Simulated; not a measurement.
# CaF5NPd, PBE: a self-consistent calculation at fixed positions

Program: an electronic-structure code (development build), plane waves with its own PAW datasets. The cell is a crystal's, with a point defect. It was generated, and needn't be a real material.

## Input

Lengths are in Å, energies in eV and positions fractional. Keys for the starting density, mixing and convergence are left out.

```yaml
crystal:
  lattice:
    - [2.74306, 4.68654, -0.009104]
    - [-2.426651, 4.503861, 0.111131]
    - [-2.644788, 1.495588, 5.111115]
  atoms:
    - { symbol: Ca, position: [0.498769, 0.005383, 0.500775], spin: 0.0 }
    - { symbol: F, position: [0.260737, 0.834328, 0.801219], spin: 0.0 }
    - { symbol: F, position: [0.896773, 0.450421, 0.794438], spin: 0.0 }
    - { symbol: "N", position: [0.636758, 0.125182, 0.770162], spin: 0.0 }
    - { symbol: F, position: [0.741906, 0.141262, 0.211483], spin: 0.0 }
    - { symbol: F, position: [0.103057, 0.548525, 0.198294], spin: 0.0 }
    - { symbol: F, position: [0.377685, 0.893371, 0.206442], spin: 0.0 }
    - { symbol: Pd, position: [0.976568, 0.015222, 0.992944], spin: 1.0 }
kpoints:
  mp_grid: { grid: [4, 5, 4], shift: [0.0, 0.0, 0.5] }
magnetization:
  spin_polarized: true
scf:
  occupations: { method: fermi_dirac, width: 0.0134 }
hamiltonian:
  pseudopotentials: { kind: paw }
  xc: pbe
basis:
  ecutwfc: 420
```

## Result

- Free energy: -13213.2393 eV per cell, -1651.6549 eV per atom (its zero depends on the PAW datasets)
- Energy extrapolated to zero smearing: -13213.2393 eV per cell
- Valence electrons: 68
- k-points at the start of the run: 40
- Spin: collinear
- Total spin moment of the cell: about 2.0 μB

Electrons near each atom are the smooth valence density's integral over a sphere (radii in Å: Ca 1.40, F 0.96, N 1.02, Pd 1.40). The spheres may overlap, only waves up to 11 Å⁻¹ are summed, and the values aren't ionic charges. The spin moments are the program's own, from other spheres that don't overlap.

| Atom | Electrons | Spin moment, μB |
|---|---|---|
| Ca 1 | 8.66 | 0.01 |
| F 2 | 6.66 | 0.01 |
| F 3 | 6.81 | 0.01 |
| N 4 | 4.44 | 1.31 |
| F 5 | 6.70 | 0.00 |
| F 6 | 6.78 | 0.00 |
| F 7 | 6.66 | 0.01 |
| Pd 8 | 18.36 | 0.12 |

Long-wave Fourier components of the smooth valence density, as its integral over the cell times exp(-iG·r), in electrons:

| h k l | d, Å | Re | Im |
|---|---|---|---|
| 0 0 1 | 5.029 | 17.0 | -1.41 |
| 1 0 0 | 4.395 | 8.75 | 0.70 |
| 1 1 0 | 4.358 | 8.91 | -0.66 |
| 0 1 1 | 4.252 | 7.25 | -1.90 |
| 1 0 -1 | 4.003 | 23.8 | -1.67 |
| 1 1 1 | 3.962 | 27.5 | 1.51 |
| 0 1 0 | 3.697 | 22.2 | 0.11 |
| 0 1 2 | 2.929 | 13.4 | -2.11 |
| 1 0 1 | 2.884 | 15.4 | 2.58 |
| 1 1 -1 | 2.879 | 10.4 | -2.23 |
| 2 1 0 | 2.715 | 3.56 | 4.04 |
| 1 -1 -1 | 2.578 | 0.45 | 0.67 |
| 1 0 -2 | 2.564 | 4.24 | -0.29 |
| 1 2 1 | 2.552 | 1.55 | -1.81 |

This state isn't known to be the ground state.
